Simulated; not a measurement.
# BrLuO4Bi2, PBE: a self-consistent calculation at fixed positions

Program: an electronic-structure code (development build), plane waves with its own PAW datasets. The cell is a known structure type with other elements put in, at an estimated volume. It was generated, and needn't be a real material.

## Input

Lengths are in Å, energies in eV and positions fractional. Keys for the starting density, mixing and convergence are left out.

```yaml
crystal:
  lattice:
    - [3.835851, 0.0, 0.0]
    - [0.0, 3.835851, 0.0]
    - [0.0, 0.0, 8.885304]
  atoms:
    - { symbol: Br, position: [0.0, 0.0, 0.5] }
    - { symbol: Lu, position: [0.0, 0.0, 0.0] }
    - { symbol: O, position: [0.5, 0.0, 0.848] }
    - { symbol: O, position: [0.0, 0.5, 0.848] }
    - { symbol: O, position: [0.5, 0.0, 0.152] }
    - { symbol: O, position: [0.0, 0.5, 0.152] }
    - { symbol: Bi, position: [0.5, 0.5, 0.7193] }
    - { symbol: Bi, position: [0.5, 0.5, 0.2807] }
kpoints:
  mp_grid: { grid: [5, 5, 2], shift: [0.0, 0.0, 0.5] }
magnetization:
  spin_polarized: false
scf:
  occupations: { method: fermi_dirac, width: 0.1217 }
  lower_state_search: "off"
hamiltonian:
  pseudopotentials: { kind: paw }
  xc: pbe
basis:
  ecutwfc: 420
```

## Result

- Free energy: -44583.9336 eV per cell, -5572.9917 eV per atom (its zero depends on the PAW datasets)
- Energy extrapolated to zero smearing: -44583.9333 eV per cell
- Valence electrons: 86
- k-points at the start of the run: 6
- Spin: not polarised

Electrons near each atom are the smooth valence density's integral over a sphere (radii in Å: Br 1.40, Lu 1.40, O 0.95, Bi 1.40). The spheres may overlap, only waves up to 11 Å⁻¹ are summed, and the values aren't ionic charges.

| Atom | Electrons |
|---|---|
| Br 1 | 6.11 |
| Lu 2 | 22.96 |
| O 3 | 5.71 |
| O 4 | 5.71 |
| O 5 | 5.71 |
| O 6 | 5.71 |
| Bi 7 | 12.77 |
| Bi 8 | 12.77 |

Long-wave Fourier components of the smooth valence density, as its integral over the cell times exp(-iG·r), in electrons:

| h k l | d, Å | Re | Im |
|---|---|---|---|
| 0 0 1 | 8.885 | 25.6 | 0.00 |
| 0 0 2 | 4.443 | -1.72 | 0.00 |
| 0 1 0 | 3.836 | 4.17 | 0.00 |
| 1 0 0 | 3.836 | 4.17 | 0.00 |
| 0 1 1 | 3.522 | 18.6 | 0.00 |
| 0 1 -1 | 3.522 | 18.6 | 0.00 |
| 1 0 1 | 3.522 | 18.6 | 0.00 |
| 1 0 -1 | 3.522 | 18.6 | 0.00 |
| 0 0 3 | 2.962 | 5.52 | 0.00 |
| 0 1 2 | 2.903 | 33.6 | 0.00 |
| 0 1 -2 | 2.903 | 33.6 | 0.00 |
| 1 0 2 | 2.903 | 33.6 | 0.00 |
| 1 0 -2 | 2.903 | 33.6 | 0.00 |
| 1 1 0 | 2.712 | 15.6 | 0.00 |

This state isn't known to be the ground state.
